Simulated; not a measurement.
# S8CuFeCr4, r2SCAN: a self-consistent calculation at fixed positions

Program: an electronic-structure code (development build), plane waves with its own PAW datasets. The cell is strained, with displaced atoms. It was generated, and needn't be a real material.

## Input

Lengths are in Å, energies in eV and positions fractional. Keys for the starting density, mixing and convergence are left out.

```yaml
crystal:
  lattice:
    - [-0.273836, 4.963941, 4.983175]
    - [4.598105, -0.135611, 4.844951]
    - [4.643212, 4.870823, -0.180718]
  atoms:
    - { symbol: S, position: [0.584582, 0.605506, 0.640927] }
    - { symbol: S, position: [0.202364, 0.604529, 0.576742] }
    - { symbol: S, position: [0.59668, 0.595315, 0.198866] }
    - { symbol: S, position: [0.643377, 0.149792, 0.618036] }
    - { symbol: S, position: [0.164021, 0.123035, 0.13495] }
    - { symbol: S, position: [0.639378, 0.0796, 0.142001] }
    - { symbol: S, position: [0.151411, 0.136931, 0.598356] }
    - { symbol: S, position: [0.139126, 0.602039, 0.160335] }
    - { symbol: Cu, position: [0.757939, 0.73065, 0.75375] }
    - { symbol: Fe, position: [0.004391, 0.018104, 0.990592] }
    - { symbol: Cr, position: [0.37928, 0.320651, 0.361694] }
    - { symbol: Cr, position: [0.85023, 0.375702, 0.411285] }
    - { symbol: Cr, position: [0.37433, 0.397303, 0.863917] }
    - { symbol: Cr, position: [0.379727, 0.871555, 0.372282] }
kpoints:
  mp_grid: { grid: [3, 3, 3], shift: [0.5, 0.5, 0.0] }
magnetization:
  spin_polarized: false
scf:
  occupations: { method: methfessel_paxton, width: 0.0742 }
  lower_state_search: "off"
hamiltonian:
  pseudopotentials: { kind: paw }
  xc: r2scan
basis:
  ecutwfc: 500
```

## Result

- Free energy: -31896.7969 eV per cell, -2278.3426 eV per atom (its zero depends on the PAW datasets)
- Energy extrapolated to zero smearing: -31896.7970 eV per cell
- Valence electrons: 139
- k-points at the start of the run: 14
- Spin: not polarised

Electrons near each atom are the smooth valence density's integral over a sphere (radii in Å: S 1.32, Cu 1.40, Fe 1.40, Cr 1.40). The spheres may overlap, only waves up to 11 Å⁻¹ are summed, and the values aren't ionic charges.

| Atom | Electrons |
|---|---|
| S 1 | 5.72 |
| S 2 | 5.51 |
| S 3 | 5.53 |
| S 4 | 5.49 |
| S 5 | 5.49 |
| S 6 | 5.55 |
| S 7 | 5.67 |
| S 8 | 5.43 |
| Cu 9 | 18.39 |
| Fe 10 | 15.82 |
| Cr 11 | 13.92 |
| Cr 12 | 13.66 |
| Cr 13 | 13.69 |
| Cr 14 | 14.02 |

Long-wave Fourier components of the smooth valence density, as the integral over the cell of the density times exp(-iG·r), in electrons:

| h k l | d, Å | Re | Im |
|---|---|---|---|
| 1 0 0 | 5.870 | -8.50 | -2.35 |
| 0 0 1 | 5.717 | -8.50 | -1.12 |
| 0 1 0 | 5.647 | -4.87 | -4.17 |
| 1 1 1 | 5.440 | -0.87 | 6.38 |
| 1 1 0 | 4.996 | -0.76 | -3.43 |
| 1 0 1 | 4.981 | -2.96 | 1.88 |
| 0 1 1 | 4.746 | -1.51 | -3.48 |
| 1 0 -1 | 3.560 | 30.1 | -4.44 |
| 0 1 -1 | 3.547 | 27.8 | 7.15 |
| 1 -1 0 | 3.520 | 27.7 | -1.94 |
| 2 1 1 | 3.508 | 29.4 | -7.53 |
| 1 1 2 | 3.357 | 28.3 | -6.49 |
| 1 2 1 | 3.333 | 29.4 | -7.71 |
| 2 1 0 | 3.060 | 24.2 | -23.9 |

This state isn't known to be the ground state. Spin polarisation was switched off, and a magnetic state may lie much lower.
